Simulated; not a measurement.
# TlTiF4, LC-ωPBE: a self-consistent calculation at fixed positions

Program: an electronic-structure code (development build), plane waves with its own PAW datasets. The cell is a known structure type with other elements put in, at an estimated volume. It was generated, and needn't be a real material.

## Input

Lengths are in Å, energies in eV and positions fractional. Keys for the starting density, mixing and convergence are left out.

```yaml
crystal:
  lattice:
    - [3.64294809, 0.0, 0.0]
    - [0.0, 3.64294809, 0.0]
    - [0.0, 0.0, 6.40271214]
  atoms:
    - { symbol: Tl, position: [0.5, 0.5, 0.5] }
    - { symbol: Ti, position: [0.0, 0.0, 0.0], spin: 1.0 }
    - { symbol: F, position: [0.5, 0.0, 0.0] }
    - { symbol: F, position: [0.0, 0.5, 0.0] }
    - { symbol: F, position: [0.0, 0.0, 0.2737] }
    - { symbol: F, position: [0.0, 0.0, 0.7263] }
kpoints:
  mp_grid: { grid: [5, 5, 3], shift: [0, 0, 0] }
magnetization:
  spin_polarized: true
scf:
  occupations: { method: gaussian, width: 0.1895 }
hamiltonian:
  pseudopotentials: { kind: paw }
  xc: lc_wpbe
basis:
  ecutwfc: 420
```

## Result

- Free energy: -17175.9867 eV per cell, -2862.6645 eV per atom (its zero depends on the PAW datasets)
- Energy extrapolated to zero smearing: -17175.9867 eV per cell
- Valence electrons: 53
- k-points at the start of the run: 12
- Spin: collinear
- Total spin moment of the cell: about 1.0 μB

Electrons near each atom are the smooth valence density's integral over a sphere (radii in Å: Tl 1.40, Ti 1.40, F 0.96). The spheres may overlap, only waves up to 11 Å⁻¹ are summed, and the values aren't ionic charges. The spin moments are the program's own, from other spheres that don't overlap.

| Atom | Electrons | Spin moment, μB |
|---|---|---|
| Tl 1 | 11.08 | 0.00 |
| Ti 2 | 13.72 | 0.63 |
| F 3 | 6.91 | 0.03 |
| F 4 | 6.91 | 0.03 |
| F 5 | 6.82 | -0.01 |
| F 6 | 6.82 | -0.01 |

Long-wave Fourier components of the smooth valence density, as its integral over the cell times exp(-iG·r), in electrons:

| h k l | d, Å | Re | Im |
|---|---|---|---|
| 0 0 1 | 6.403 | 10.9 | 0.00 |
| 0 1 0 | 3.643 | 12.0 | 0.00 |
| 1 0 0 | 3.643 | 12.0 | 0.00 |
| 0 0 2 | 3.201 | 15.6 | 0.00 |
| 0 1 1 | 3.166 | 13.1 | 0.00 |
| 0 1 -1 | 3.166 | 13.1 | 0.00 |
| 1 0 1 | 3.166 | 13.1 | 0.00 |
| 1 0 -1 | 3.166 | 13.1 | 0.00 |
| 1 1 0 | 2.576 | 12.2 | 0.00 |
| 1 -1 0 | 2.576 | 12.2 | 0.00 |
| 0 1 2 | 2.405 | -8.45 | 0.00 |
| 0 1 -2 | 2.405 | -8.45 | 0.00 |
| 1 0 2 | 2.405 | -8.45 | 0.00 |
| 1 0 -2 | 2.405 | -8.45 | 0.00 |

This state isn't known to be the ground state. A hybrid can settle in a wrong state on a partly filled d or f shell, so these values are doubtful.
